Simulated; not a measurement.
# Hg4Nb2Na2, PBE: a self-consistent calculation at fixed positions

Program: an electronic-structure code (development build), plane waves with its own PAW datasets. The cell is a known structure type with other elements put in, then strained and with its atoms displaced. It was generated, and needn't be a real material.

## Input

Lengths are in Å, energies in eV and positions fractional. Keys for the starting density, mixing and convergence are left out.

```yaml
crystal:
  lattice:
    - [1.779123, 3.119979, -0.021988]
    - [-1.774317, 3.117205, -0.036572]
    - [0.064472, -0.149459, 15.59153]
  atoms:
    - { symbol: Hg, position: [0.364201, 0.334665, 0.141269] }
    - { symbol: Hg, position: [0.703807, 0.701579, 0.646267] }
    - { symbol: Hg, position: [0.328436, 0.323436, 0.3629] }
    - { symbol: Hg, position: [0.712444, 0.694856, 0.852161] }
    - { symbol: Nb, position: [0.887612, 0.100199, 0.256977] }
    - { symbol: Nb, position: [0.861533, 0.156773, 0.748982] }
    - { symbol: Na, position: [0.983994, 0.926885, 0.010448] }
    - { symbol: Na, position: [0.078039, 0.003115, 0.527521] }
kpoints:
  mp_grid: { grid: [6, 6, 2], shift: [0.0, 0.5, 0.0] }
magnetization:
  spin_polarized: false
scf:
  occupations: { method: fermi_dirac }
  lower_state_search: "off"
hamiltonian:
  pseudopotentials: { kind: paw }
  xc: pbe
basis:
  ecutwfc: 420
```

## Result

- Free energy: -67323.6608 eV per cell, -8415.4576 eV per atom (its zero depends on the PAW datasets)
- Energy extrapolated to zero smearing: -67323.5838 eV per cell
- Valence electrons: 124
- k-points at the start of the run: 36
- Spin: not polarised

Electrons near each atom are the smooth valence density's integral over a sphere (radii in Å: Hg 1.40, Nb 1.40, Na 1.40). The spheres may overlap, only waves up to 11 Å⁻¹ are summed, and the values aren't ionic charges.

| Atom | Electrons |
|---|---|
| Hg 1 | 18.83 |
| Hg 2 | 19.00 |
| Hg 3 | 18.85 |
| Hg 4 | 18.93 |
| Nb 5 | 11.51 |
| Nb 6 | 11.77 |
| Na 7 | 8.39 |
| Na 8 | 8.43 |

Long-wave Fourier components of the smooth valence density, as its integral over the cell times exp(-iG·r), in electrons:

| h k l | d, Å | Re | Im |
|---|---|---|---|
| 0 0 1 | 15.589 | -1.07 | 2.16 |
| 0 0 2 | 7.795 | -23.7 | -3.02 |
| 0 0 3 | 5.196 | 1.59 | -2.24 |
| 0 0 4 | 3.897 | -23.6 | -6.89 |
| 1 1 0 | 3.118 | -7.21 | 8.45 |
| 0 0 5 | 3.118 | 2.47 | 1.73 |
| 1 0 0 | 3.090 | 1.26 | 11.3 |
| 0 1 0 | 3.085 | 1.86 | -5.35 |
| 1 1 -1 | 3.069 | -28.7 | 15.3 |
| 1 1 1 | 3.046 | 32.2 | 0.27 |
| 0 1 -1 | 3.036 | 32.5 | 1.86 |
| 1 0 -1 | 3.032 | 34.9 | -0.88 |
| 1 0 1 | 3.029 | -35.6 | 10.4 |
| 0 1 1 | 3.017 | -35.4 | 5.28 |

This state isn't known to be the ground state.
